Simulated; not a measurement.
# C2Fe2Se6, a composed functional: a self-consistent calculation at fixed positions

Program: an electronic-structure code (development build), plane waves with its own PAW datasets. The cell is a slab in vacuum. It was generated, and needn't be a real material.

## Input

Lengths are in Å, energies in eV and positions fractional. Keys for the starting density, mixing and convergence are left out.

```yaml
crystal:
  lattice:
    - [6.171319, 0.0, 0.0]
    - [3.277637, -11.083656, 0.0]
    - [0.0, 0.0, 19.82495602]
  atoms:
    - { symbol: C, position: [0.453072, 0.326512, 0.43393711] }
    - { symbol: Fe, position: [0.291864, 0.653755, 0.49494058] }
    - { symbol: Fe, position: [0.865331, 0.535009, 0.42875253] }
    - { symbol: Se, position: [0.229523, 0.442547, 0.50144688] }
    - { symbol: Se, position: [0.762557, 0.332011, 0.44921552] }
    - { symbol: Se, position: [0.680151, 0.585645, 0.54874255] }
    - { symbol: C, position: [0.660862, 0.856213, 0.51877723] }
    - { symbol: Se, position: [0.200452, 0.123425, 0.57124747] }
    - { symbol: Se, position: [0.334551, 0.888202, 0.47624488] }
    - { symbol: Se, position: [0.792047, 0.998917, 0.52567618] }
kpoints:
  mp_grid: { grid: [3, 2, 1], shift: [0.5, 0.0, 0.0] }
magnetization:
  spin_polarized: false
scf:
  occupations: { method: methfessel_paxton, width: 0.1735 }
  lower_state_search: "off"
hamiltonian:
  pseudopotentials: { kind: paw }
  xc:
    exchange: { pbe: { weight: 1.0, kappa: 1.099, mu: 0.1406 } }
    correlation: pbe
efield:
  axis: 3
  dipole_correction: true
basis:
  ecutwfc: 420
```

## Result

- Free energy: -41951.6885 eV per cell, -4195.1688 eV per atom (its zero depends on the PAW datasets)
- Energy extrapolated to zero smearing: -41951.6792 eV per cell
- Valence electrons: 136
- k-points at the start of the run: 4
- Spin: not polarised

Electrons near each atom are the smooth valence density's integral over a sphere (radii in Å: C 1.06, Fe 1.40, Se 1.40). The spheres may overlap, only waves up to 11 Å⁻¹ are summed, and the values aren't ionic charges.

| Atom | Electrons |
|---|---|
| C 1 | 3.32 |
| Fe 2 | 15.03 |
| Fe 3 | 15.05 |
| Se 4 | 14.85 |
| Se 5 | 14.90 |
| Se 6 | 14.67 |
| C 7 | 3.23 |
| Se 8 | 14.52 |
| Se 9 | 14.72 |
| Se 10 | 14.72 |

Long-wave Fourier components of the smooth valence density, as its integral over the cell times exp(-iG·r), in electrons:

| h k l | d, Å | Re | Im |
|---|---|---|---|
| 0 0 1 | 19.825 | -129 | -1.40 |
| 0 1 0 | 11.084 | -20.2 | 3.87 |
| 0 0 2 | 9.912 | 110 | 2.53 |
| 0 1 1 | 9.674 | 18.5 | 6.35 |
| 0 1 -1 | 9.674 | 19.2 | -16.5 |
| 0 1 2 | 7.389 | -14.4 | -11.8 |
| 0 1 -2 | 7.389 | -16.2 | 28.3 |
| 0 0 3 | 6.608 | -83.5 | -3.14 |
| 1 1 0 | 5.971 | 2.49 | -22.6 |
| 1 0 0 | 5.918 | -1.74 | -0.46 |
| 1 1 1 | 5.718 | -2.82 | 16.8 |
| 1 1 -1 | 5.718 | -4.31 | 22.4 |
| 0 1 3 | 5.676 | 8.33 | 11.5 |
| 0 1 -3 | 5.676 | 12.0 | -36.5 |

This state isn't known to be the ground state.
